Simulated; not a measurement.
# SrCoO3, a composed functional: a self-consistent calculation at fixed positions

Program: an electronic-structure code (development build), plane waves with its own PAW datasets. The cell is a known structure type with other elements put in, at an estimated volume. It was generated, and needn't be a real material.

## Input

Lengths are in Å, energies in eV and positions fractional. Keys for the starting density, mixing and convergence are left out.

```yaml
crystal:
  lattice:
    - [3.772235, 0.0, 0.0]
    - [0.0, 3.772235, 0.0]
    - [0.0, 0.0, 3.772235]
  atoms:
    - { symbol: Sr, position: [0.0, 0.0, 0.0] }
    - { symbol: Co, position: [0.5, 0.5, 0.5], spin: 2.1 }
    - { symbol: O, position: [0.5, 0.0, 0.5] }
    - { symbol: O, position: [0.0, 0.5, 0.5] }
    - { symbol: O, position: [0.5, 0.5, 0.0] }
  symmetry: { detect: false, time_reversal: true }
kpoints:
  mp_grid: { grid: [3, 3, 3], shift: [0, 0, 0] }
magnetization:
  spin_polarized: true
scf:
  occupations: { method: gaussian, width: 0.1709 }
hamiltonian:
  pseudopotentials: { kind: paw }
  xc:
    exchange: pbe
    correlation: pbe
    exx: { coeff: 0.13, omega: 0.337 }
basis:
  ecutwfc: 420
```

## Result

The hybrid ran on the mesh above. Its free energy and density were then corrected to a 5×5×5 mesh, by adding the change that a PBE run showed between the two meshes.

- Free energy: -10373.4001 eV per cell, -2074.6800 eV per atom (its zero depends on the PAW datasets)
- Valence electrons: 45
- k-points at the start of the run: 14
- Spin: collinear
- Total spin moment of the cell: about 2.3 μB

Electrons near each atom are the smooth valence density's integral over a sphere (radii in Å: Sr 1.40, Co 1.39, O 0.95). The spheres may overlap, only waves up to 11 Å⁻¹ are summed, and the values aren't ionic charges. The spin moments are the program's own, from other spheres that don't overlap.

| Atom | Electrons | Spin moment, μB |
|---|---|---|
| Sr 1 | 8.12 | 0.01 |
| Co 2 | 17.91 | 2.20 |
| O 3 | 5.69 | 0.14 |
| O 4 | 5.69 | 0.14 |
| O 5 | 5.70 | 0.05 |

Long-wave Fourier components of the smooth valence density, as its integral over the cell times exp(-iG·r), in electrons:

| h k l | d, Å | Re | Im |
|---|---|---|---|
| 0 0 1 | 3.772 | -12.6 | 0.00 |
| 0 1 0 | 3.772 | -12.7 | 0.00 |
| 1 0 0 | 3.772 | -12.7 | 0.00 |
| 0 1 1 | 2.667 | 11.4 | 0.00 |
| 0 1 -1 | 2.667 | 11.4 | 0.00 |
| 1 0 1 | 2.667 | 11.4 | 0.00 |
| 1 0 -1 | 2.667 | 11.4 | 0.00 |
| 1 1 0 | 2.667 | 11.4 | 0.00 |
| 1 -1 0 | 2.667 | 11.3 | 0.00 |
| 1 1 1 | 2.178 | 2.78 | 0.00 |
| 1 1 -1 | 2.178 | 2.78 | 0.00 |
| 1 -1 1 | 2.178 | 2.80 | 0.00 |
| 1 -1 -1 | 2.178 | 2.80 | 0.00 |
| 0 0 2 | 1.886 | 19.2 | 0.00 |

This state isn't known to be the ground state.
